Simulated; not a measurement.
# Zn6Ge3La2, PBE: a self-consistent calculation at fixed positions

Program: an electronic-structure code (development build), plane waves with its own PAW datasets. The cell is strained, with displaced atoms. It was generated, and needn't be a real material.

## Input

Lengths are in Å, energies in eV and positions fractional. Keys for the starting density, mixing and convergence are left out.

```yaml
crystal:
  lattice:
    - [7.573889, -0.034032, 0.195863]
    - [-3.816417, 6.516941, -0.03617]
    - [0.105432, 0.038389, 4.098309]
  atoms:
    - { symbol: Zn, position: [0.132108, 0.940666, 0.992385] }
    - { symbol: Zn, position: [0.805693, 0.823174, 0.952511] }
    - { symbol: Zn, position: [0.002245, 0.183159, 0.007225] }
    - { symbol: Ge, position: [0.347123, 0.026504, 0.478168] }
    - { symbol: Ge, position: [0.609015, 0.640164, 0.531796] }
    - { symbol: Ge, position: [0.997881, 0.391649, 0.498685] }
    - { symbol: La, position: [0.311104, 0.618531, 0.008546] }
    - { symbol: La, position: [0.652092, 0.346493, 0.965065] }
    - { symbol: Zn, position: [0.681524, 0.002679, 0.46755] }
    - { symbol: Zn, position: [0.261407, 0.268885, 0.507242] }
    - { symbol: Zn, position: [0.966571, 0.676272, 0.548821] }
kpoints:
  mp_grid: { grid: [3, 3, 5], shift: [0.0, 0.5, 0.0] }
magnetization:
  spin_polarized: false
scf:
  occupations: { method: gaussian, width: 0.0585 }
  lower_state_search: "off"
hamiltonian:
  pseudopotentials: { kind: paw }
  xc: pbe
basis:
  ecutwfc: 420
```

## Result

- Free energy: -45301.8537 eV per cell, -4118.3503 eV per atom (its zero depends on the PAW datasets)
- Energy extrapolated to zero smearing: -45301.8517 eV per cell
- Valence electrons: 136
- k-points at the start of the run: 23
- Spin: not polarised

Electrons near each atom are the smooth valence density's integral over a sphere (radii in Å: Zn 1.40, Ge 1.40, La 1.40). The spheres may overlap, only waves up to 11 Å⁻¹ are summed, and the values aren't ionic charges.

| Atom | Electrons |
|---|---|
| Zn 1 | 11.67 |
| Zn 2 | 11.76 |
| Zn 3 | 11.58 |
| Ge 4 | 13.24 |
| Ge 5 | 13.28 |
| Ge 6 | 13.30 |
| La 7 | 8.34 |
| La 8 | 8.28 |
| Zn 9 | 11.28 |
| Zn 10 | 11.51 |
| Zn 11 | 11.54 |

Long-wave Fourier components of the smooth valence density, as its integral over the cell times exp(-iG·r), in electrons:

| h k l | d, Å | Re | Im |
|---|---|---|---|
| 1 -1 0 | 6.567 | 14.0 | -0.46 |
| 1 0 0 | 6.511 | 14.9 | 0.19 |
| 0 1 0 | 6.499 | 7.61 | 1.00 |
| 0 0 1 | 4.094 | -21.1 | 5.93 |
| 2 -1 0 | 3.783 | -17.2 | 5.73 |
| 1 -2 0 | 3.776 | -9.36 | -18.2 |
| 1 1 0 | 3.744 | -18.6 | -11.4 |
| 1 0 1 | 3.553 | 8.55 | 4.56 |
| 1 -1 1 | 3.530 | 16.5 | 7.36 |
| 0 1 1 | 3.494 | 4.27 | -0.82 |
| 0 1 -1 | 3.434 | 15.9 | 8.79 |
| 1 -1 -1 | 3.420 | 7.53 | -3.93 |
| 1 0 -1 | 3.384 | 17.1 | -1.08 |
| 2 -2 0 | 3.283 | -9.79 | 2.74 |

This state isn't known to be the ground state.
